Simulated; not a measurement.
# Ba2Hg2Ge2Hf8, PBE: a self-consistent calculation at fixed positions

Program: an electronic-structure code (development build), plane waves with its own PAW datasets. The cell is a known structure type with other elements put in, at an estimated volume. It was generated, and needn't be a real material.

## Input

Lengths are in Å, energies in eV and positions fractional. Keys for the starting density, mixing and convergence are left out.

```yaml
crystal:
  lattice:
    - [-10.779804, 0.0, 0.0]
    - [0.0, -5.283588, 3.201233]
    - [0.0, 5.283588, 3.201233]
  atoms:
    - { symbol: Ba, position: [0.0, 0.99968, 0.99968] }
    - { symbol: Ba, position: [0.5, 0.99968, 0.99968] }
    - { symbol: Hg, position: [0.75, 0.60214, 0.26426] }
    - { symbol: Hg, position: [0.25, 0.26426, 0.60214] }
    - { symbol: Ge, position: [0.75, 0.26324, 0.69656] }
    - { symbol: Ge, position: [0.25, 0.69656, 0.26324] }
    - { symbol: Hf, position: [0.41699, 0.92513, 0.46627] }
    - { symbol: Hf, position: [0.58301, 0.46627, 0.92513] }
    - { symbol: Hf, position: [0.08301, 0.92513, 0.46627] }
    - { symbol: Hf, position: [0.91699, 0.46627, 0.92513] }
    - { symbol: Hf, position: [0.75, 0.89248, 0.69392] }
    - { symbol: Hf, position: [0.25, 0.69392, 0.89248] }
    - { symbol: Hf, position: [0.75, 0.18434, 0.30746] }
    - { symbol: Hf, position: [0.25, 0.30746, 0.18434] }
kpoints:
  mp_grid: { grid: [2, 4, 4], shift: [0.5, 0.5, 0.5] }
magnetization:
  spin_polarized: false
scf:
  occupations: { method: fermi_dirac }
  lower_state_search: "off"
hamiltonian:
  pseudopotentials: { kind: paw }
  xc: pbe
basis:
  ecutwfc: 420
```

## Result

- Free energy: -173864.0423 eV per cell, -12418.8602 eV per atom (its zero depends on the PAW datasets)
- Energy extrapolated to zero smearing: -173863.7912 eV per cell
- Valence electrons: 296
- k-points at the start of the run: 6
- Spin: not polarised

Electrons near each atom are the smooth valence density's integral over a sphere (radii in Å: Ba 1.40, Hg 1.40, Ge 1.40, Hf 1.40). The spheres may overlap, only waves up to 11 Å⁻¹ are summed, and the values aren't ionic charges.

| Atom | Electrons |
|---|---|
| Ba 1 | 7.63 |
| Ba 2 | 7.63 |
| Hg 3 | 19.10 |
| Hg 4 | 19.10 |
| Ge 5 | 14.40 |
| Ge 6 | 14.40 |
| Hf 7 | 24.08 |
| Hf 8 | 24.08 |
| Hf 9 | 24.08 |
| Hf 10 | 24.08 |
| Hf 11 | 24.22 |
| Hf 12 | 24.22 |
| Hf 13 | 24.10 |
| Hf 14 | 24.10 |

Long-wave Fourier components of the smooth valence density, as its integral over the cell times exp(-iG·r), in electrons:

| h k l | d, Å | Re | Im |
|---|---|---|---|
| 0 0 1 | 5.476 | 0.65 | -2.93 |
| 0 1 0 | 5.476 | 0.65 | -2.93 |
| 2 0 0 | 5.390 | -89.7 | 0.00 |
| 0 1 -1 | 5.284 | -66.8 | 0.00 |
| 1 0 1 | 4.882 | -17.9 | 8.39 |
| 1 0 -1 | 4.882 | 17.9 | 8.39 |
| 1 1 0 | 4.882 | 17.9 | -8.39 |
| 1 -1 0 | 4.882 | -17.9 | -8.39 |
| 1 1 -1 | 4.744 | 18.0 | 0.00 |
| 1 -1 1 | 4.744 | -18.0 | 0.00 |
| 2 0 1 | 3.841 | 16.2 | 17.0 |
| 2 0 -1 | 3.841 | 16.2 | -17.0 |
| 2 1 0 | 3.841 | 16.2 | 17.0 |
| 2 -1 0 | 3.841 | 16.2 | -17.0 |

This state isn't known to be the ground state.
